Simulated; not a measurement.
# SCdO4, r2SCAN with spin-orbit coupling: a self-consistent calculation at fixed positions

Program: an electronic-structure code (development build), plane waves with its own PAW datasets. The cell is a known structure type with other elements put in, at an estimated volume. It was generated, and needn't be a real material.

## Input

Lengths are in Å, energies in eV and positions fractional. Keys for the starting density, mixing and convergence are left out.

```yaml
crystal:
  lattice:
    - [0.0, 4.815799, 0.0]
    - [4.815799, 0.0, 0.0]
    - [2.4079, 2.4079, -3.700336]
  atoms:
    - { symbol: S, position: [0.0, 0.0, 0.0] }
    - { symbol: Cd, position: [0.75, 0.25, 0.5] }
    - { symbol: O, position: [0.364, 0.002, 0.74] }
    - { symbol: O, position: [0.998, 0.104, 0.26] }
    - { symbol: O, position: [0.896, 0.258, 0.74] }
    - { symbol: O, position: [0.742, 0.636, 0.26] }
kpoints:
  mp_grid: { grid: [5, 5, 5], shift: [0.0, 0.0, 0.0] }
magnetization:
  noncollinear: true
  spin_orbit: true
scf:
  occupations: { method: methfessel_paxton, width: 0.0624 }
hamiltonian:
  pseudopotentials: { kind: paw_fr }
  xc: r2scan
basis:
  ecutwfc: 500
```

## Result

- Free energy: -11425.7570 eV per cell, -1904.2928 eV per atom (its zero depends on the PAW datasets)
- Energy extrapolated to zero smearing: -11425.7570 eV per cell
- Valence electrons: 50
- k-points at the start of the run: 21
- Spin: spinor wavefunctions, with every site's spin moment under 0.01 μB

Electrons near each atom are the smooth valence density's integral over a sphere (radii in Å: S 1.32, Cd 1.40, O 0.95). The spheres may overlap, only waves up to 11 Å⁻¹ are summed, and the values aren't ionic charges.

| Atom | Electrons |
|---|---|
| S 1 | 7.98 |
| Cd 2 | 22.23 |
| O 3 | 6.07 |
| O 4 | 6.07 |
| O 5 | 6.07 |
| O 6 | 6.07 |

Long-wave Fourier components of the smooth valence density, as the integral over the cell of the density times exp(-iG·r), in electrons:

| h k l | d, Å | Re | Im |
|---|---|---|---|
| 0 1 0 | 4.036 | 8.90 | -20.0 |
| 0 1 1 | 4.036 | 8.90 | 20.0 |
| 1 0 0 | 4.036 | 8.90 | 20.0 |
| 1 0 1 | 4.036 | 8.90 | -20.0 |
| 0 0 1 | 3.700 | -13.3 | 0.00 |
| 1 -1 0 | 3.405 | -10.4 | 0.00 |
| 1 1 1 | 3.405 | -10.4 | 0.00 |
| 1 1 0 | 2.506 | 13.2 | -11.3 |
| 1 -1 1 | 2.506 | 13.2 | -11.3 |
| 1 -1 -1 | 2.506 | 13.2 | 11.3 |
| 1 1 2 | 2.506 | 13.2 | 11.3 |
| 0 2 1 | 2.408 | 5.08 | 0.00 |
| 2 0 1 | 2.408 | 5.08 | 0.00 |
| 0 1 -1 | 2.196 | -3.20 | 7.70 |

This state isn't known to be the ground state.
